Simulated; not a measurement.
# CB2TbNi2, PBE +U: a self-consistent calculation at fixed positions

Program: an electronic-structure code (development build), plane waves with its own PAW datasets. The cell is strained, with displaced atoms. It was generated, and needn't be a real material.

## Input

Lengths are in Å, energies in eV and positions fractional. Keys for the starting density, mixing and convergence are left out.

```yaml
crystal:
  lattice:
    - [0.057142, 3.732882, 0.170473]
    - [3.612496, 0.057142, 0.076142]
    - [1.722691, 1.643971, -5.041083]
  atoms:
    - { symbol: C, position: [0.998557, 0.018852, 0.99815], spin: 0.0 }
    - { symbol: B, position: [0.147366, 0.140307, 0.706321], spin: 0.0 }
    - { symbol: B, position: [0.877599, 0.867507, 0.291068], spin: 0.0 }
    - { symbol: Tb, position: [0.524085, 0.521722, 0.985038], spin: 6.0 }
    - { symbol: Ni, position: [0.741788, 0.259654, 0.500346], spin: 2.0 }
    - { symbol: Ni, position: [0.24348, 0.739085, 0.500315], spin: 2.0 }
kpoints:
  mp_grid: { grid: [5, 5, 4], shift: [0.0, 0.5, 0.5] }
magnetization:
  spin_polarized: true
scf:
  occupations: { method: fermi_dirac }
hamiltonian:
  pseudopotentials: { kind: paw }
  xc: pbe
  hubbard:
    projectors: all-electron-ortho-atomic
    sites:
      - { species: Ni, l: d, u: 4.88, j: 0.65 }
      - { species: Tb, l: f, u: 6.7, j: 0.42 }
basis:
  ecutwfc: 420
```

## Result

- Free energy: -22183.8516 eV per cell, -3697.3086 eV per atom (its zero depends on the PAW datasets)
- Energy extrapolated to zero smearing: -22183.8156 eV per cell
- Valence electrons: 65
- k-points at the start of the run: 50
- Spin: collinear
- Total spin moment of the cell: about 6.2 μB

Electrons near each atom are the smooth valence density's integral over a sphere (radii in Å: C 1.06, B 1.15, Tb 1.40, Ni 1.38). The spheres may overlap, only waves up to 11 Å⁻¹ are summed, and the values aren't ionic charges. The spin moments are the program's own, from other spheres that don't overlap.

| Atom | Electrons | Spin moment, μB |
|---|---|---|
| C 1 | 4.18 | -0.02 |
| B 2 | 3.24 | 0.00 |
| B 3 | 3.25 | 0.00 |
| Tb 4 | 16.73 | 5.97 |
| Ni 5 | 18.09 | 0.03 |
| Ni 6 | 18.14 | 0.03 |

Long-wave Fourier components of the smooth valence density, as its integral over the cell times exp(-iG·r), in electrons:

| h k l | d, Å | Re | Im |
|---|---|---|---|
| 0 0 1 | 5.144 | -15.0 | 1.56 |
| 1 0 0 | 3.607 | -7.90 | 1.81 |
| 0 1 0 | 3.450 | -9.56 | 1.34 |
| 1 0 1 | 3.398 | -7.89 | 0.66 |
| 0 1 1 | 3.363 | -6.15 | 0.23 |
| 1 0 -1 | 2.647 | -9.74 | 2.70 |
| 1 1 1 | 2.627 | -11.1 | -3.63 |
| 0 0 2 | 2.572 | 35.3 | 1.79 |
| 1 -1 0 | 2.554 | -11.0 | -1.08 |
| 0 1 -1 | 2.538 | -7.87 | 2.07 |
| 0 1 2 | 2.437 | -10.9 | -0.65 |
| 1 1 0 | 2.436 | 35.0 | -1.65 |
| 1 0 2 | 2.412 | -9.34 | -0.16 |
| 1 -1 -1 | 2.321 | 33.7 | 0.30 |

This state isn't known to be the ground state. An open f shell has many self-consistent states, and a run often ends in a higher one.
